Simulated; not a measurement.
# Ag6N8P2, r2SCAN: a self-consistent calculation at fixed positions

Program: an electronic-structure code (development build), plane waves with its own PAW datasets. The cell is a known structure type with other elements put in, then strained and with its atoms displaced. It was generated, and needn't be a real material.

## Input

Lengths are in Å, energies in eV and positions fractional. Keys for the starting density, mixing and convergence are left out.

```yaml
crystal:
  lattice:
    - [6.850892, 0.004574, 0.045305]
    - [0.004104, 6.083929, -0.014917]
    - [0.038539, -0.014144, 5.801772]
  atoms:
    - { symbol: Ag, position: [0.514513, 0.657973, 0.364548] }
    - { symbol: Ag, position: [0.997622, 0.339252, 0.880177] }
    - { symbol: Ag, position: [0.775814, 0.222912, 0.454838] }
    - { symbol: Ag, position: [0.725528, 0.786202, 0.905555] }
    - { symbol: Ag, position: [0.261068, 0.187777, 0.437501] }
    - { symbol: Ag, position: [0.256893, 0.825584, 0.917762] }
    - { symbol: "N", position: [0.760768, 0.831749, 0.282487] }
    - { symbol: "N", position: [0.73817, 0.159738, 0.776479] }
    - { symbol: "N", position: [0.196934, 0.81242, 0.324273] }
    - { symbol: "N", position: [0.284113, 0.190742, 0.821427] }
    - { symbol: "N", position: [0.02928, 0.702013, 0.72103] }
    - { symbol: "N", position: [0.500409, 0.354706, 0.212836] }
    - { symbol: "N", position: [0.010409, 0.411167, 0.292654] }
    - { symbol: "N", position: [0.526362, 0.582567, 0.778582] }
    - { symbol: P, position: [0.027625, 0.696787, 0.464165] }
    - { symbol: P, position: [0.501943, 0.281485, 0.893501] }
kpoints:
  mp_grid: { grid: [3, 3, 3], shift: [0.5, 0.0, 0.0] }
magnetization:
  spin_polarized: false
scf:
  occupations: { method: fermi_dirac, width: 0.028 }
  lower_state_search: "off"
hamiltonian:
  pseudopotentials: { kind: paw }
  xc: r2scan
basis:
  ecutwfc: 500
```

## Result

- Free energy: -50202.0682 eV per cell, -3137.6293 eV per atom (its zero depends on the PAW datasets)
- Energy extrapolated to zero smearing: -50202.0496 eV per cell
- Valence electrons: 164
- k-points at the start of the run: 14
- Spin: not polarised

Electrons near each atom are the smooth valence density's integral over a sphere (radii in Å: Ag 1.40, N 1.02, P 1.39). The spheres may overlap, only waves up to 11 Å⁻¹ are summed, and the values aren't ionic charges.

| Atom | Electrons |
|---|---|
| Ag 1 | 18.14 |
| Ag 2 | 18.00 |
| Ag 3 | 18.19 |
| Ag 4 | 18.11 |
| Ag 5 | 17.94 |
| Ag 6 | 18.00 |
| N 7 | 4.51 |
| N 8 | 4.81 |
| N 9 | 4.96 |
| N 10 | 4.94 |
| N 11 | 5.17 |
| N 12 | 4.67 |
| N 13 | 4.55 |
| N 14 | 4.65 |
| P 15 | 6.75 |
| P 16 | 5.70 |

Long-wave Fourier components of the smooth valence density, as the integral over the cell of the density times exp(-iG·r), in electrons:

| h k l | d, Å | Re | Im |
|---|---|---|---|
| 1 0 0 | 6.850 | -1.21 | 0.66 |
| 0 1 0 | 6.084 | -3.21 | -0.35 |
| 0 0 1 | 5.801 | -2.98 | 7.07 |
| 1 1 0 | 4.552 | -0.30 | -25.8 |
| 1 -1 0 | 4.546 | 1.34 | 12.6 |
| 1 0 1 | 4.456 | 5.91 | 14.0 |
| 1 0 -1 | 4.399 | 9.59 | -16.4 |
| 0 1 -1 | 4.209 | 2.16 | 19.4 |
| 0 1 1 | 4.188 | -0.40 | 27.8 |
| 1 -1 1 | 3.600 | -4.73 | -8.23 |
| 1 1 1 | 3.590 | -12.1 | -9.98 |
| 1 1 -1 | 3.572 | -10.4 | 5.10 |
| 1 -1 -1 | 3.557 | -6.10 | 12.1 |
| 2 0 0 | 3.425 | -21.6 | -3.42 |

This state isn't known to be the ground state.
